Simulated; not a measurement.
# H2Sb2Se4Br2, a composed functional: a self-consistent calculation at fixed positions

Program: an electronic-structure code (development build), plane waves with its own PAW datasets. The cell is a known structure type with other elements put in, at an estimated volume. It was generated, and needn't be a real material.

## Input

Lengths are in Å, energies in eV and positions fractional. Keys for the starting density, mixing and convergence are left out.

```yaml
crystal:
  lattice:
    - [0.0, 3.885377, 0.0]
    - [6.391212, -1.942688, 0.0]
    - [0.168778, 0.0, -9.669341]
  atoms:
    - { symbol: H, position: [0.0, 0.0, 0.5] }
    - { symbol: Sb, position: [0.291, 0.582, 0.8094] }
    - { symbol: Sb, position: [0.709, 0.418, 0.1906] }
    - { symbol: Se, position: [0.924, 0.848, 0.757] }
    - { symbol: Se, position: [0.076, 0.152, 0.243] }
    - { symbol: Br, position: [0.366, 0.732, 0.4299] }
    - { symbol: Br, position: [0.634, 0.268, 0.5701] }
    - { symbol: Se, position: [0.36, 0.72, 0.04884] }
    - { symbol: Se, position: [0.64, 0.28, 0.95116] }
    - { symbol: H, position: [0.0, 0.0, 0.0] }
kpoints:
  mp_grid: { grid: [3, 2, 1], shift: [0, 0, 0] }
magnetization:
  spin_polarized: false
scf:
  occupations: { method: fermi_dirac }
hamiltonian:
  pseudopotentials: { kind: paw }
  xc:
    exchange: hjs_pbesol
    correlation: pbesol
    exx: { coeff: 0.159, omega: 0.274 }
basis:
  ecutwfc: 420
```

## Result

The hybrid ran on the mesh above. Its free energy and density were then corrected to a 5×3×2 mesh, by adding the change that a PBEsol run showed between the two meshes.

- Free energy: -40099.4381 eV per cell, -4009.9438 eV per atom (its zero depends on the PAW datasets)
- Valence electrons: 110
- k-points at the start of the run: 4
- Spin: not polarised

Electrons near each atom are the smooth valence density's integral over a sphere (radii in Å: H 0.66, Sb 1.40, Se 1.40, Br 1.40). The spheres may overlap, only waves up to 11 Å⁻¹ are summed, and the values aren't ionic charges.

| Atom | Electrons |
|---|---|
| H 1 | 0.31 |
| Sb 2 | 13.02 |
| Sb 3 | 13.02 |
| Se 4 | 14.85 |
| Se 5 | 14.85 |
| Br 6 | 5.91 |
| Br 7 | 5.91 |
| Se 8 | 14.91 |
| Se 9 | 14.91 |
| H 10 | 0.36 |

Long-wave Fourier components of the smooth valence density, as its integral over the cell times exp(-iG·r), in electrons:

| h k l | d, Å | Re | Im |
|---|---|---|---|
| 0 0 1 | 9.669 | 29.0 | 0.00 |
| 0 1 0 | 6.390 | -10.8 | 0.00 |
| 0 1 1 | 5.375 | -31.9 | 0.00 |
| 0 1 -1 | 5.289 | 10.1 | 0.00 |
| 0 0 2 | 4.835 | -13.9 | 0.00 |
| 0 1 2 | 3.888 | -5.18 | 0.00 |
| 0 1 -2 | 3.824 | -3.02 | 0.00 |
| 1 0 0 | 3.717 | -3.09 | 0.00 |
| 1 -1 0 | 3.717 | -3.09 | 0.00 |
| 1 -1 -1 | 3.476 | -11.8 | 0.00 |
| 1 0 1 | 3.476 | -11.8 | 0.00 |
| 1 0 -1 | 3.464 | -9.82 | 0.00 |
| 1 -1 1 | 3.464 | -9.82 | 0.00 |
| 0 0 3 | 3.223 | -7.49 | 0.00 |

This state isn't known to be the ground state.
